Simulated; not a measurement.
# Tl4Sn4In, r2SCAN: a self-consistent calculation at fixed positions

Program: an electronic-structure code (development build), plane waves with its own PAW datasets. The cell is a crystal's, with a point defect. It was generated, and needn't be a real material.

## Input

Lengths are in Å, energies in eV and positions fractional. Keys for the starting density, mixing and convergence are left out.

```yaml
crystal:
  lattice:
    - [5.237349, 0.049509, 0.002895]
    - [0.051987, 5.263927, 4.49736]
    - [-0.047032, -5.23462, 4.463116]
  atoms:
    - { symbol: Tl, position: [0.501035, 0.745732, 0.251521] }
    - { symbol: Tl, position: [0.50034, 0.253816, 0.745074] }
    - { symbol: Sn, position: [0.004134, 0.502432, 0.995032] }
    - { symbol: Sn, position: [0.001168, 0.999076, 0.500956] }
    - { symbol: Sn, position: [0.498335, 0.249974, 0.253922] }
    - { symbol: Sn, position: [0.505489, 0.755116, 0.747564] }
    - { symbol: Tl, position: [0.99665, 0.003526, 0.004102] }
    - { symbol: Tl, position: [0.009259, 0.497426, 0.496204] }
    - { symbol: In, position: [0.5367, 0.993134, 0.512823] }
kpoints:
  mp_grid: { grid: [4, 3, 3], shift: [0.5, 0.0, 0.0] }
magnetization:
  spin_polarized: false
scf:
  occupations: { method: fermi_dirac }
  lower_state_search: "off"
hamiltonian:
  pseudopotentials: { kind: paw }
  xc: r2scan
basis:
  ecutwfc: 500
```

## Result

- Free energy: -75592.5195 eV per cell, -8399.1688 eV per atom (its zero depends on the PAW datasets)
- Energy extrapolated to zero smearing: -75592.4610 eV per cell
- Valence electrons: 121
- k-points at the start of the run: 18
- Spin: not polarised

Electrons near each atom are the smooth valence density's integral over a sphere (radii in Å: Tl 1.40, Sn 1.40, In 1.40). The spheres may overlap, only waves up to 11 Å⁻¹ are summed, and the values aren't ionic charges.

| Atom | Electrons |
|---|---|
| Tl 1 | 11.51 |
| Tl 2 | 11.57 |
| Sn 3 | 12.03 |
| Sn 4 | 12.37 |
| Sn 5 | 12.17 |
| Sn 6 | 12.25 |
| Tl 7 | 11.24 |
| Tl 8 | 11.24 |
| In 9 | 12.61 |

Long-wave Fourier components of the smooth valence density, as its integral over the cell times exp(-iG·r), in electrons:

| h k l | d, Å | Re | Im |
|---|---|---|---|
| 0 1 0 | 6.837 | 11.2 | 0.32 |
| 0 0 1 | 6.793 | -12.3 | 0.82 |
| 0 1 -1 | 5.248 | -10.4 | -1.01 |
| 1 0 0 | 5.237 | -10.3 | 2.01 |
| 0 1 1 | 4.480 | -14.3 | 0.80 |
| 1 1 0 | 4.184 | -9.66 | 2.57 |
| 1 0 -1 | 4.171 | 10.6 | -0.83 |
| 1 -1 0 | 4.131 | -8.42 | 3.60 |
| 1 0 1 | 4.125 | 9.31 | -2.44 |
| 1 1 -1 | 3.743 | 4.38 | -0.43 |
| 1 -1 1 | 3.672 | 3.69 | -3.26 |
| 0 2 0 | 3.419 | 8.42 | 0.98 |
| 1 1 1 | 3.406 | 8.15 | -3.13 |
| 1 -1 -1 | 3.403 | 8.26 | -0.98 |

This state isn't known to be the ground state.
